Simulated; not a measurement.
# ZrCo3B2, RPBE: a self-consistent calculation at fixed positions

Program: an electronic-structure code (development build), plane waves with its own PAW datasets. The cell is strained, with displaced atoms. It was generated, and needn't be a real material.

## Input

Lengths are in Å, energies in eV and positions fractional. Keys for the starting density, mixing and convergence are left out.

```yaml
crystal:
  lattice:
    - [2.28965, 4.180136, -0.017584]
    - [-2.560957, 4.336775, 0.032521]
    - [-0.031353, 0.005396, 3.00916]
  atoms:
    - { symbol: Zr, position: [0.009411, 0.990899, 0.99218] }
    - { symbol: Co, position: [0.534945, 0.467446, 0.482136] }
    - { symbol: Co, position: [0.514274, 0.997051, 0.505143] }
    - { symbol: Co, position: [0.017059, 0.499417, 0.529176] }
    - { symbol: B, position: [0.32569, 0.350758, 0.955055] }
    - { symbol: B, position: [0.649085, 0.650837, 0.033086] }
kpoints:
  mp_grid: { grid: [5, 4, 6], shift: [0.0, 0.5, 0.5] }
magnetization:
  spin_polarized: false
scf:
  occupations: { method: fermi_dirac }
  lower_state_search: "off"
hamiltonian:
  pseudopotentials: { kind: paw }
  xc: rpbe
basis:
  ecutwfc: 420
```

## Result

- Free energy: -19900.2233 eV per cell, -3316.7039 eV per atom (its zero depends on the PAW datasets)
- Energy extrapolated to zero smearing: -19900.1594 eV per cell
- Valence electrons: 69
- k-points at the start of the run: 60
- Spin: not polarised

Electrons near each atom are the smooth valence density's integral over a sphere (radii in Å: Zr 1.40, Co 1.39, B 1.15). The spheres may overlap, only waves up to 11 Å⁻¹ are summed, and the values aren't ionic charges.

| Atom | Electrons |
|---|---|
| Zr 1 | 10.05 |
| Co 2 | 17.74 |
| Co 3 | 17.36 |
| Co 4 | 17.66 |
| B 5 | 3.33 |
| B 6 | 3.16 |

Long-wave Fourier components of the smooth valence density, as its integral over the cell times exp(-iG·r), in electrons:

| h k l | d, Å | Re | Im |
|---|---|---|---|
| 0 1 0 | 4.329 | -8.45 | -2.27 |
| 1 1 0 | 4.252 | -7.75 | 2.19 |
| 1 0 0 | 4.097 | -8.13 | 2.23 |
| 0 0 1 | 3.009 | -29.1 | 1.72 |
| 1 2 0 | 2.518 | -4.71 | -2.28 |
| 0 1 1 | 2.494 | 14.4 | 2.12 |
| 1 1 1 | 2.459 | 14.1 | -5.40 |
| 1 1 -1 | 2.453 | 15.5 | 1.69 |
| 0 1 -1 | 2.448 | 13.9 | 2.66 |
| 1 0 -1 | 2.444 | 13.6 | -5.71 |
| 1 -1 0 | 2.421 | -5.82 | -2.43 |
| 1 0 1 | 2.406 | 15.2 | 0.56 |
| 2 1 0 | 2.381 | -4.66 | 3.18 |
| 0 2 0 | 2.164 | 32.9 | 4.94 |

This state isn't known to be the ground state.
